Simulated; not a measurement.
# O6Na4K2Si2, BLYP: a self-consistent calculation at fixed positions

Program: an electronic-structure code (development build), plane waves with its own PAW datasets. The cell is a known structure type with other elements put in, at an estimated volume. It was generated, and needn't be a real material.

## Input

Lengths are in Å, energies in eV and positions fractional. Keys for the starting density, mixing and convergence are left out.

```yaml
crystal:
  lattice:
    - [6.250964, 0.0, 0.0]
    - [0.0, 5.798625, 0.0]
    - [0.0, 0.0, 5.763432]
  atoms:
    - { symbol: O, position: [0.25, 0.75, 0.0428] }
    - { symbol: O, position: [0.75, 0.25, 0.9572] }
    - { symbol: Na, position: [0.48, 0.75, 0.371] }
    - { symbol: Na, position: [0.02, 0.75, 0.371] }
    - { symbol: Na, position: [0.98, 0.25, 0.629] }
    - { symbol: Na, position: [0.52, 0.25, 0.629] }
    - { symbol: O, position: [0.25, 0.9623, 0.652] }
    - { symbol: O, position: [0.25, 0.5377, 0.652] }
    - { symbol: O, position: [0.75, 0.0377, 0.348] }
    - { symbol: O, position: [0.75, 0.4623, 0.348] }
    - { symbol: K, position: [0.75, 0.75, 0.9177] }
    - { symbol: K, position: [0.25, 0.25, 0.0823] }
    - { symbol: Si, position: [0.25, 0.75, 0.7948] }
    - { symbol: Si, position: [0.75, 0.25, 0.2052] }
kpoints:
  mp_grid: { grid: [3, 3, 3], shift: [0.0, 0.5, 0.5] }
magnetization:
  spin_polarized: false
scf:
  occupations: { method: fermi_dirac }
  lower_state_search: "off"
hamiltonian:
  pseudopotentials: { kind: paw }
  xc: blyp
basis:
  ecutwfc: 420
```

## Result

- Free energy: -13746.6456 eV per cell, -981.9033 eV per atom (its zero depends on the PAW datasets)
- Energy extrapolated to zero smearing: -13746.6021 eV per cell
- Valence electrons: 98
- k-points at the start of the run: 8
- Spin: not polarised

Electrons near each atom are the smooth valence density's integral over a sphere (radii in Å: O 0.95, Na 1.40, K 1.40, Si 1.40). The spheres may overlap, only waves up to 11 Å⁻¹ are summed, and the values aren't ionic charges.

| Atom | Electrons |
|---|---|
| O 1 | 5.95 |
| O 2 | 5.95 |
| Na 3 | 8.42 |
| Na 4 | 8.42 |
| Na 5 | 8.42 |
| Na 6 | 8.42 |
| O 7 | 5.91 |
| O 8 | 5.91 |
| O 9 | 5.91 |
| O 10 | 5.91 |
| K 11 | 7.89 |
| K 12 | 7.89 |
| Si 13 | 8.88 |
| Si 14 | 8.88 |

Long-wave Fourier components of the smooth valence density, as its integral over the cell times exp(-iG·r), in electrons:

| h k l | d, Å | Re | Im |
|---|---|---|---|
| 0 0 1 | 5.763 | -10.1 | 0.00 |
| 1 1 0 | 4.251 | 10.6 | 0.00 |
| 1 -1 0 | 4.251 | -10.6 | 0.00 |
| 1 0 1 | 4.237 | 9.36 | 0.00 |
| 1 0 -1 | 4.237 | -9.36 | 0.00 |
| 0 1 1 | 4.088 | 10.5 | 0.00 |
| 0 1 -1 | 4.088 | -10.5 | 0.00 |
| 1 1 1 | 3.421 | -4.57 | 0.00 |
| 1 1 -1 | 3.421 | -4.57 | 0.00 |
| 1 -1 1 | 3.421 | 4.57 | 0.00 |
| 1 -1 -1 | 3.421 | 4.57 | 0.00 |
| 2 0 0 | 3.126 | -14.6 | 0.00 |
| 0 2 0 | 2.899 | -30.8 | 0.00 |
| 0 0 2 | 2.882 | 3.98 | 0.00 |

This state isn't known to be the ground state.
